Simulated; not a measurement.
# SeRb2Cl6, a composed functional: a self-consistent calculation at fixed positions

Program: an electronic-structure code (development build), plane waves with its own PAW datasets. The cell is a slab in vacuum. It was generated, and needn't be a real material.

## Input

Lengths are in Å, energies in eV and positions fractional. Keys for the starting density, mixing and convergence are left out.

```yaml
crystal:
  lattice:
    - [6.939605, 0.0, 0.0]
    - [-3.34785, -5.920295, 0.0]
    - [0.0, 0.0, 19.90822417]
  atoms:
    - { symbol: Se, position: [0.173907, 0.835305, 0.49935681] }
    - { symbol: Rb, position: [0.50537, 0.50508, 0.57304077] }
    - { symbol: Rb, position: [0.837432, 0.165211, 0.42695923] }
    - { symbol: Cl, position: [0.013877, 0.009969, 0.56634965] }
    - { symbol: Cl, position: [0.008918, 0.508768, 0.56679298] }
    - { symbol: Cl, position: [0.330951, 0.673208, 0.42965312] }
    - { symbol: Cl, position: [0.328789, 0.15565, 0.42865341] }
    - { symbol: Cl, position: [0.843812, 0.670564, 0.43082807] }
    - { symbol: Cl, position: [0.496392, 0.001679, 0.56774585] }
kpoints:
  mp_grid: { grid: [3, 3, 1], shift: [0.0, 0.0, 0.0] }
magnetization:
  spin_polarized: false
scf:
  occupations: { method: fermi_dirac }
  lower_state_search: "off"
hamiltonian:
  pseudopotentials: { kind: paw }
  xc:
    exchange: { pbe: { weight: 1.0, kappa: 1.031, mu: 0.2468 } }
    correlation: { pbe: { weight: 1.0, beta: 0.0838 } }
efield:
  axis: 3
  dipole_correction: true
basis:
  ecutwfc: 420
```

## Result

- Free energy: -18567.7103 eV per cell, -2063.0789 eV per atom (its zero depends on the PAW datasets)
- Energy extrapolated to zero smearing: -18567.7103 eV per cell
- Valence electrons: 76
- k-points at the start of the run: 5
- Spin: not polarised

Electrons near each atom are the smooth valence density's integral over a sphere (radii in Å: Se 1.40, Rb 1.40, Cl 1.28). The spheres may overlap, only waves up to 11 Å⁻¹ are summed, and the values aren't ionic charges.

| Atom | Electrons |
|---|---|
| Se 1 | 14.95 |
| Rb 2 | 7.45 |
| Rb 3 | 7.45 |
| Cl 4 | 6.22 |
| Cl 5 | 6.23 |
| Cl 6 | 6.22 |
| Cl 7 | 6.22 |
| Cl 8 | 6.21 |
| Cl 9 | 6.22 |

Long-wave Fourier components of the smooth valence density, as the integral over the cell of the density times exp(-iG·r), in electrons:

| h k l | d, Å | Re | Im |
|---|---|---|---|
| 0 0 1 | 19.908 | -69.2 | -0.46 |
| 0 0 2 | 9.954 | 51.0 | 0.67 |
| 0 0 3 | 6.636 | -27.3 | -0.49 |
| 1 0 0 | 6.041 | 6.68 | -12.8 |
| 1 -1 0 | 5.933 | -7.36 | -11.7 |
| 0 1 0 | 5.920 | 7.40 | 11.7 |
| 1 0 1 | 5.780 | -6.23 | 11.4 |
| 1 0 -1 | 5.780 | -7.14 | 13.8 |
| 1 -1 1 | 5.686 | 7.74 | 12.7 |
| 1 -1 -1 | 5.686 | 6.93 | 10.5 |
| 0 1 1 | 5.675 | -7.65 | -12.9 |
| 0 1 -1 | 5.675 | -7.01 | -10.4 |
| 1 0 2 | 5.164 | 5.89 | -10.1 |
| 1 0 -2 | 5.164 | 7.46 | -14.2 |

This state isn't known to be the ground state.
